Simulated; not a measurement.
# Na4Hf2, r2SCAN: a self-consistent calculation at fixed positions

Program: an electronic-structure code (development build), plane waves with its own PAW datasets. The cell is a known structure type with other elements put in, then strained and with its atoms displaced. It was generated, and needn't be a real material.

## Input

Lengths are in Å, energies in eV and positions fractional. Keys for the starting density, mixing and convergence are left out.

```yaml
crystal:
  lattice:
    - [0.01757, 3.901239, 3.919056]
    - [3.938108, 0.01809, 3.918535]
    - [4.085738, 4.048348, -0.12954]
  atoms:
    - { symbol: Na, position: [0.592392, 0.62773, 0.641998] }
    - { symbol: Na, position: [0.090422, 0.582644, 0.651684] }
    - { symbol: Na, position: [0.652809, 0.600522, 0.114897] }
    - { symbol: Na, position: [0.615922, 0.139191, 0.607193] }
    - { symbol: Hf, position: [0.008841, 0.995803, 0.987987] }
    - { symbol: Hf, position: [0.231872, 0.28168, 0.237957] }
kpoints:
  mp_grid: { grid: [4, 4, 4], shift: [0.0, 0.5, 0.5] }
magnetization:
  spin_polarized: false
scf:
  occupations: { method: cold, width: 0.1887 }
  lower_state_search: "off"
hamiltonian:
  pseudopotentials: { kind: paw }
  xc: r2scan
basis:
  ecutwfc: 500
```

## Result

- Free energy: -37414.0418 eV per cell, -6235.6736 eV per atom (its zero depends on the PAW datasets)
- Energy extrapolated to zero smearing: -37414.0214 eV per cell
- Valence electrons: 88
- k-points at the start of the run: 32
- Spin: not polarised

Electrons near each atom are the smooth valence density's integral over a sphere (radii in Å: Na 1.40, Hf 1.40). The spheres may overlap, only waves up to 11 Å⁻¹ are summed, and the values aren't ionic charges.

| Atom | Electrons |
|---|---|
| Na 1 | 8.53 |
| Na 2 | 8.55 |
| Na 3 | 8.56 |
| Na 4 | 8.52 |
| Hf 5 | 23.77 |
| Hf 6 | 23.76 |

Long-wave Fourier components of the smooth valence density, as its integral over the cell times exp(-iG·r), in electrons:

| h k l | d, Å | Re | Im |
|---|---|---|---|
| 0 0 1 | 4.764 | 13.7 | -7.99 |
| 1 1 1 | 4.562 | 12.9 | 9.93 |
| 0 1 0 | 4.535 | 3.90 | -12.4 |
| 1 0 0 | 4.535 | 13.7 | -11.0 |
| 0 1 1 | 3.999 | -1.89 | 4.48 |
| 1 1 0 | 3.981 | -1.90 | 0.43 |
| 1 0 1 | 3.962 | 2.77 | -3.34 |
| 1 1 2 | 2.873 | 33.1 | 4.80 |
| 1 0 -1 | 2.867 | 33.6 | -0.83 |
| 0 1 -1 | 2.853 | 32.1 | -1.36 |
| 1 2 1 | 2.778 | 31.1 | 2.15 |
| 2 1 1 | 2.765 | 33.5 | -3.45 |
| 1 -1 0 | 2.759 | 31.2 | 2.43 |
| 0 1 2 | 2.465 | 24.4 | 25.2 |

This state isn't known to be the ground state.
